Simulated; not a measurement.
# W2Mn2Ba4O12, PBE +U: a self-consistent calculation at fixed positions

Program: an electronic-structure code (development build), plane waves with its own PAW datasets. The cell is a known structure type with other elements put in, at an estimated volume. It was generated, and needn't be a real material.

## Input

Lengths are in Å, energies in eV and positions fractional. Keys for the starting density, mixing and convergence are left out.

```yaml
crystal:
  lattice:
    - [-2.8862315, 2.8862315, 4.07502881]
    - [5.772463, -5.772463, 8.15005761]
    - [2.8862315, 2.8862315, -4.07502881]
  atoms:
    - { symbol: W, position: [0.0, 0.0, 0.0], spin: 1.0 }
    - { symbol: W, position: [0.0, 0.5, 0.0], spin: -1.0 }
    - { symbol: Mn, position: [0.5, 0.25, 0.0], spin: 4.5 }
    - { symbol: Mn, position: [0.5, 0.75, 0.0], spin: -4.5 }
    - { symbol: Ba, position: [0.75, 0.125, 0.5] }
    - { symbol: Ba, position: [0.75, 0.625, 0.5] }
    - { symbol: Ba, position: [0.25, 0.375, 0.5] }
    - { symbol: Ba, position: [0.25, 0.875, 0.5] }
    - { symbol: O, position: [0.24, 0.119, 0.478] }
    - { symbol: O, position: [0.24, 0.619, 0.478] }
    - { symbol: O, position: [0.238, 0.38, 0.998] }
    - { symbol: O, position: [0.238, 0.88, 0.998] }
    - { symbol: O, position: [0.76, 0.381, 0.522] }
    - { symbol: O, position: [0.76, 0.881, 0.522] }
    - { symbol: O, position: [0.762, 0.12, 0.002] }
    - { symbol: O, position: [0.762, 0.62, 0.002] }
    - { symbol: O, position: [0.236, 0.118, 0.0] }
    - { symbol: O, position: [0.236, 0.618, 0.0] }
    - { symbol: O, position: [0.764, 0.382, 0.0] }
    - { symbol: O, position: [0.764, 0.882, 0.0] }
kpoints:
  mp_grid: { grid: [4, 2, 5], shift: [0.0, 0.0, 0.5] }
magnetization:
  spin_polarized: true
scf:
  occupations: { method: fermi_dirac }
hamiltonian:
  pseudopotentials: { kind: paw }
  xc: pbe
  hubbard:
    projectors: all-electron-ortho-atomic
    sites: [{ species: Mn, l: d, u_eff: 1.88 }]
basis:
  ecutwfc: 420
```

## Result

- Free energy: -59193.2281 eV per cell, -2959.6614 eV per atom (its zero depends on the PAW datasets)
- Energy extrapolated to zero smearing: -59193.2274 eV per cell
- Valence electrons: 170
- k-points at the start of the run: 22
- Spin: collinear
- Total spin moment of the cell: about 0.0 μB

Electrons near each atom are the smooth valence density's integral over a sphere (radii in Å: W 1.40, Mn 1.40, Ba 1.40, O 0.95). The spheres may overlap, only waves up to 11 Å⁻¹ are summed, and the values aren't ionic charges. The spin moments are the program's own, from other spheres that don't overlap.

| Atom | Electrons | Spin moment, μB |
|---|---|---|
| W 1 | 13.37 | 0.00 |
| W 2 | 13.37 | 0.00 |
| Mn 3 | 14.33 | 4.09 |
| Mn 4 | 14.33 | -4.09 |
| Ba 5 | 7.40 | 0.00 |
| Ba 6 | 7.40 | 0.00 |
| Ba 7 | 7.40 | 0.00 |
| Ba 8 | 7.40 | 0.00 |
| O 9 | 5.73 | 0.02 |
| O 10 | 5.73 | -0.02 |
| O 11 | 5.73 | 0.02 |
| O 12 | 5.73 | -0.02 |
| O 13 | 5.73 | 0.02 |
| O 14 | 5.73 | -0.02 |
| O 15 | 5.73 | 0.02 |
| O 16 | 5.73 | -0.02 |
| O 17 | 5.74 | 0.02 |
| O 18 | 5.74 | -0.02 |
| O 19 | 5.74 | 0.02 |
| O 20 | 5.74 | -0.02 |

Long-wave Fourier components of the smooth valence density, as the integral over the cell of the density times exp(-iG·r), in electrons:

| h k l | d, Å | Re | Im |
|---|---|---|---|
| 1 0 -1 | 4.711 | 0.24 | 0.00 |
| 1 0 0 | 4.711 | 0.24 | 0.00 |
| 0 2 -1 | 4.711 | 0.24 | 0.00 |
| 0 2 0 | 4.711 | 0.24 | 0.00 |
| 0 0 1 | 4.082 | 42.2 | 0.00 |
| 1 -2 0 | 4.082 | 42.2 | 0.00 |
| 1 2 -1 | 4.075 | 42.3 | 0.00 |
| 1 -2 1 | 2.886 | 29.3 | 0.00 |
| 1 -2 -1 | 2.886 | 29.3 | 0.00 |
| 2 0 -1 | 2.884 | 29.3 | 0.00 |
| 1 2 -2 | 2.884 | 29.3 | 0.00 |
| 1 2 0 | 2.884 | 29.3 | 0.00 |
| 0 4 -1 | 2.884 | 29.3 | 0.00 |
| 1 0 -2 | 2.461 | -8.26 | 0.00 |

This state isn't known to be the ground state.
